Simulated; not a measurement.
# H4Ge8Ir4, PBE: a self-consistent calculation at fixed positions

Program: an electronic-structure code (development build), plane waves with its own PAW datasets. The cell is a known structure type with other elements put in, then strained and with its atoms displaced. It was generated, and needn't be a real material.

## Input

Lengths are in Å, energies in eV and positions fractional. Keys for the starting density, mixing and convergence are left out.

```yaml
crystal:
  lattice:
    - [0.014144, 8.222986, 0.052577]
    - [3.889932, 0.006667, 0.007449]
    - [1.938003, 4.068133, -7.230443]
  atoms:
    - { symbol: H, position: [0.693337, 0.202345, 0.586776] }
    - { symbol: H, position: [0.283247, 0.811126, 0.423456] }
    - { symbol: H, position: [0.284277, 0.992457, 0.005075] }
    - { symbol: H, position: [0.718729, 0.016514, 0.995837] }
    - { symbol: Ge, position: [0.900483, 0.40877, 0.181961] }
    - { symbol: Ge, position: [0.091891, 0.578827, 0.821532] }
    - { symbol: Ge, position: [0.581288, 0.588065, 0.847426] }
    - { symbol: Ge, position: [0.419829, 0.409264, 0.156802] }
    - { symbol: Ge, position: [0.350474, 0.195361, 0.621504] }
    - { symbol: Ge, position: [0.032573, 0.205107, 0.623838] }
    - { symbol: Ge, position: [0.655102, 0.8064, 0.37534] }
    - { symbol: Ge, position: [0.968647, 0.804891, 0.37945] }
    - { symbol: Ir, position: [0.582431, 0.35008, 0.300194] }
    - { symbol: Ir, position: [0.107704, 0.351949, 0.304131] }
    - { symbol: Ir, position: [0.424244, 0.650488, 0.686773] }
    - { symbol: Ir, position: [0.890745, 0.640163, 0.696918] }
kpoints:
  mp_grid: { grid: [3, 5, 3], shift: [0.0, 0.5, 0.0] }
magnetization:
  spin_polarized: false
scf:
  occupations: { method: fermi_dirac }
  lower_state_search: "off"
hamiltonian:
  pseudopotentials: { kind: paw }
  xc: pbe
basis:
  ecutwfc: 420
```

## Result

- Free energy: -82148.1706 eV per cell, -5134.2607 eV per atom (its zero depends on the PAW datasets)
- Energy extrapolated to zero smearing: -82148.0517 eV per cell
- Valence electrons: 184
- k-points at the start of the run: 23
- Spin: not polarised

Electrons near each atom are the smooth valence density's integral over a sphere (radii in Å: H 0.66, Ge 1.40, Ir 1.40). The spheres may overlap, only waves up to 11 Å⁻¹ are summed, and the values aren't ionic charges.

| Atom | Electrons |
|---|---|
| H 1 | 0.49 |
| H 2 | 0.48 |
| H 3 | 0.48 |
| H 4 | 0.47 |
| Ge 5 | 13.32 |
| Ge 6 | 13.23 |
| Ge 7 | 13.52 |
| Ge 8 | 13.64 |
| Ge 9 | 13.97 |
| Ge 10 | 13.99 |
| Ge 11 | 13.97 |
| Ge 12 | 13.96 |
| Ir 13 | 16.75 |
| Ir 14 | 16.67 |
| Ir 15 | 16.70 |
| Ir 16 | 16.73 |

Long-wave Fourier components of the smooth valence density, as its integral over the cell times exp(-iG·r), in electrons:

| h k l | d, Å | Re | Im |
|---|---|---|---|
| 0 0 1 | 7.260 | -32.2 | -0.67 |
| 1 0 0 | 7.194 | 5.07 | 1.39 |
| 1 0 1 | 7.116 | 6.01 | 1.10 |
| 1 0 -1 | 4.195 | -22.4 | 0.22 |
| 1 0 2 | 4.148 | -23.3 | 0.68 |
| 2 0 1 | 4.111 | -23.3 | 0.83 |
| 0 1 0 | 3.761 | -49.7 | -1.54 |
| 0 1 1 | 3.754 | -43.7 | -1.63 |
| 0 0 2 | 3.630 | -53.6 | -0.89 |
| 2 0 0 | 3.597 | 45.9 | -0.25 |
| 2 0 2 | 3.558 | 45.6 | -0.16 |
| 1 1 1 | 3.521 | 26.3 | -1.88 |
| 1 -1 0 | 3.512 | 23.7 | -0.04 |
| 1 1 0 | 3.179 | -16.4 | -1.14 |

This state isn't known to be the ground state.
